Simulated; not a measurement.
# LaGe3Ir, a composed functional: a self-consistent calculation at fixed positions

Program: an electronic-structure code (development build), plane waves with its own PAW datasets. The cell is a known structure type with other elements put in, then strained and with its atoms displaced. It was generated, and needn't be a real material.

## Input

Lengths are in Å, energies in eV and positions fractional. Keys for the starting density, mixing and convergence are left out.

```yaml
crystal:
  lattice:
    - [-0.156983, 4.631501, -0.021619]
    - [4.246559, -0.156983, -0.081997]
    - [2.138994, 2.262097, -5.209298]
  atoms:
    - { symbol: La, position: [0.995313, 0.988681, 0.005888] }
    - { symbol: Ge, position: [0.801689, 0.26076, 0.473362] }
    - { symbol: Ge, position: [0.27891, 0.69939, 0.513202] }
    - { symbol: Ir, position: [0.678409, 0.653335, 0.68763] }
    - { symbol: Ge, position: [0.405483, 0.440103, 0.171555] }
kpoints:
  mp_grid: { grid: [4, 5, 4], shift: [0.0, 0.0, 0.5] }
magnetization:
  spin_polarized: false
scf:
  occupations: { method: fermi_dirac, width: 0.0172 }
  lower_state_search: "off"
hamiltonian:
  pseudopotentials: { kind: paw }
  xc: { exchange: r2scan, correlation: pbesol }
basis:
  ecutwfc: 500
```

## Result

- Free energy: -31164.7586 eV per cell, -6232.9517 eV per atom (its zero depends on the PAW datasets)
- Energy extrapolated to zero smearing: -31164.7575 eV per cell
- Valence electrons: 70
- k-points at the start of the run: 40
- Spin: not polarised

Electrons near each atom are the smooth valence density's integral over a sphere (radii in Å: La 1.40, Ge 1.40, Ir 1.40). The spheres may overlap, only waves up to 11 Å⁻¹ are summed, and the values aren't ionic charges.

| Atom | Electrons |
|---|---|
| La 1 | 8.21 |
| Ge 2 | 13.29 |
| Ge 3 | 13.14 |
| Ir 4 | 16.27 |
| Ge 5 | 13.14 |

Long-wave Fourier components of the smooth valence density, as its integral over the cell times exp(-iG·r), in electrons:

| h k l | d, Å | Re | Im |
|---|---|---|---|
| 0 0 1 | 5.154 | -16.2 | 1.07 |
| 1 0 1 | 4.236 | -11.3 | -4.68 |
| 1 0 0 | 4.200 | -7.26 | 5.10 |
| 0 1 1 | 3.972 | -7.94 | -2.91 |
| 0 1 0 | 3.867 | -15.7 | 5.97 |
| 1 -1 0 | 3.240 | 6.35 | 7.75 |
| 1 1 1 | 3.018 | 4.36 | -0.35 |
| 1 0 2 | 2.773 | 8.78 | 6.62 |
| 1 -1 -1 | 2.769 | 18.0 | -6.48 |
| 1 0 -1 | 2.743 | 9.86 | -7.37 |
| 0 1 2 | 2.720 | 15.1 | 7.61 |
| 1 -1 1 | 2.717 | 23.8 | -4.28 |
| 1 1 2 | 2.645 | 22.0 | -0.65 |
| 0 1 -1 | 2.620 | 15.9 | -6.30 |

This state isn't known to be the ground state.
